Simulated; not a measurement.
# B3O6Ge2Al2Nd, a composed functional: a self-consistent calculation at fixed positions

Program: an electronic-structure code (development build), plane waves with its own PAW datasets. The cell is a stack of two films. It was generated, and needn't be a real material.

## Input

Lengths are in Å, energies in eV and positions fractional. Keys for the starting density, mixing and convergence are left out.

```yaml
crystal:
  lattice:
    - [4.382633, 0.0173, 0.021434]
    - [2.17588, -3.747311, 0.026931]
    - [0.062513, -0.054609, 12.662529]
  atoms:
    - { symbol: B, position: [0.047967, 0.320824, 0.019817] }
    - { symbol: B, position: [0.512593, 0.391754, 0.155221] }
    - { symbol: O, position: [0.62553, 0.135537, 0.238039] }
    - { symbol: O, position: [0.435372, 0.70815, 0.196028] }
    - { symbol: O, position: [0.180972, 0.451552, 0.109887] }
    - { symbol: O, position: [0.302608, 0.006906, 0.368688] }
    - { symbol: O, position: [0.777699, 0.272488, 0.066198] }
    - { symbol: B, position: [0.573367, 0.848839, 0.285563] }
    - { symbol: O, position: [0.902212, 0.581295, 0.333355] }
    - { symbol: Ge, position: [0.757485, 0.49179, 0.499499] }
    - { symbol: Ge, position: [0.111535, 0.822706, 0.743352] }
    - { symbol: Al, position: [0.763235, 0.5097, 0.694959] }
    - { symbol: Al, position: [0.097733, 0.838661, 0.543545] }
    - { symbol: Nd, position: [0.42557, 0.158913, 0.885676] }
kpoints:
  mp_grid: { grid: [5, 5, 2], shift: [0.0, 0.5, 0.0] }
magnetization:
  spin_polarized: false
scf:
  occupations: { method: fermi_dirac }
  lower_state_search: standard
hamiltonian:
  pseudopotentials: { kind: paw }
  xc: { exchange: r2scan, correlation: pbesol }
total_charge: 2
basis:
  ecutwfc: 500
```

## Result

- Free energy: -20952.7412 eV per cell, -1496.6244 eV per atom (its zero depends on the PAW datasets)
- Energy extrapolated to zero smearing: -20952.4913 eV per cell
- Valence electrons: 91
- k-points at the start of the run: 26
- Spin: not polarised

Electrons near each atom are the smooth valence density's integral over a sphere (radii in Å: B 1.15, O 0.95, Ge 1.40, Al 1.40, Nd 1.40). The spheres may overlap, only waves up to 11 Å⁻¹ are summed, and the values aren't ionic charges.

| Atom | Electrons |
|---|---|
| B 1 | 3.75 |
| B 2 | 5.46 |
| O 3 | 5.80 |
| O 4 | 5.85 |
| O 5 | 5.77 |
| O 6 | 5.50 |
| O 7 | 5.85 |
| B 8 | 4.65 |
| O 9 | 5.52 |
| Ge 10 | 12.76 |
| Ge 11 | 13.12 |
| Al 12 | 1.95 |
| Al 13 | 1.88 |
| Nd 14 | 11.47 |

Long-wave Fourier components of the smooth valence density, as its integral over the cell times exp(-iG·r), in electrons:

| h k l | d, Å | Re | Im |
|---|---|---|---|
| 0 0 1 | 12.662 | 1.43 | -7.16 |
| 0 0 2 | 6.331 | -7.55 | 2.46 |
| 0 0 3 | 4.221 | -10.7 | -8.19 |
| 1 0 0 | 3.799 | -1.51 | 0.66 |
| 1 1 0 | 3.772 | 0.67 | -5.66 |
| 0 1 0 | 3.756 | -5.70 | -1.33 |
| 1 0 1 | 3.643 | 3.02 | -1.27 |
| 1 0 -1 | 3.634 | -15.2 | -21.0 |
| 1 1 1 | 3.628 | -7.20 | 24.8 |
| 0 1 1 | 3.609 | 0.88 | -4.80 |
| 1 1 -1 | 3.602 | 7.09 | 8.43 |
| 0 1 -1 | 3.592 | 11.7 | -21.4 |
| 1 0 2 | 3.263 | 4.06 | 9.43 |
| 1 1 2 | 3.259 | -5.17 | -31.2 |

This state isn't known to be the ground state.
